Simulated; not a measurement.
# YPd2Si2, PBE: a self-consistent calculation at fixed positions

Program: an electronic-structure code (development build), plane waves with its own PAW datasets. The cell is a known structure type with other elements put in, then strained and with its atoms displaced. It was generated, and needn't be a real material.

## Input

Lengths are in Å, energies in eV and positions fractional. Keys for the starting density, mixing and convergence are left out.

```yaml
crystal:
  lattice:
    - [-0.09109, 4.097605, -0.026813]
    - [4.286668, -0.09109, 0.03628]
    - [2.054046, 2.035586, -5.048551]
  atoms:
    - { symbol: "Y", position: [0.008359, 0.006854, 0.00351] }
    - { symbol: Pd, position: [0.754417, 0.256809, 0.499017] }
    - { symbol: Pd, position: [0.245957, 0.763575, 0.490327] }
    - { symbol: Si, position: [0.381442, 0.375052, 0.247983] }
    - { symbol: Si, position: [0.61175, 0.622364, 0.759105] }
kpoints:
  mp_grid: { grid: [5, 5, 4], shift: [0.5, 0.5, 0.0] }
magnetization:
  spin_polarized: false
scf:
  occupations: { method: methfessel_paxton, width: 0.0164 }
  lower_state_search: "off"
hamiltonian:
  pseudopotentials: { kind: paw }
  xc: pbe
basis:
  ecutwfc: 420
```

## Result

- Free energy: -19070.5847 eV per cell, -3814.1169 eV per atom (its zero depends on the PAW datasets)
- Energy extrapolated to zero smearing: -19070.5846 eV per cell
- Valence electrons: 55
- k-points at the start of the run: 51
- Spin: not polarised

Electrons near each atom are the smooth valence density's integral over a sphere (radii in Å: Y 1.40, Pd 1.40, Si 1.40). The spheres may overlap, only waves up to 11 Å⁻¹ are summed, and the values aren't ionic charges.

| Atom | Electrons |
|---|---|
| Y 1 | 8.78 |
| Pd 2 | 17.54 |
| Pd 3 | 17.53 |
| Si 4 | 3.65 |
| Si 5 | 3.55 |

Long-wave Fourier components of the smooth valence density, as its integral over the cell times exp(-iG·r), in electrons:

| h k l | d, Å | Re | Im |
|---|---|---|---|
| 0 0 1 | 5.052 | -22.3 | -1.21 |
| 0 1 0 | 3.967 | 4.64 | -0.36 |
| 0 1 1 | 3.920 | 4.14 | -0.41 |
| 1 0 1 | 3.811 | 2.61 | -0.55 |
| 1 0 0 | 3.779 | 4.58 | -0.41 |
| 1 -1 0 | 3.026 | -16.0 | -1.50 |
| 1 1 1 | 2.898 | -15.8 | 0.16 |
| 0 1 -1 | 2.669 | 4.43 | 0.04 |
| 0 1 2 | 2.626 | 4.55 | -0.42 |
| 1 -1 1 | 2.620 | 24.8 | 1.85 |
| 1 0 2 | 2.617 | 6.92 | -0.34 |
| 1 0 -1 | 2.586 | 5.05 | -0.10 |
| 1 -1 -1 | 2.572 | 24.6 | 0.66 |
| 0 0 2 | 2.526 | 22.8 | 1.21 |

This state isn't known to be the ground state.
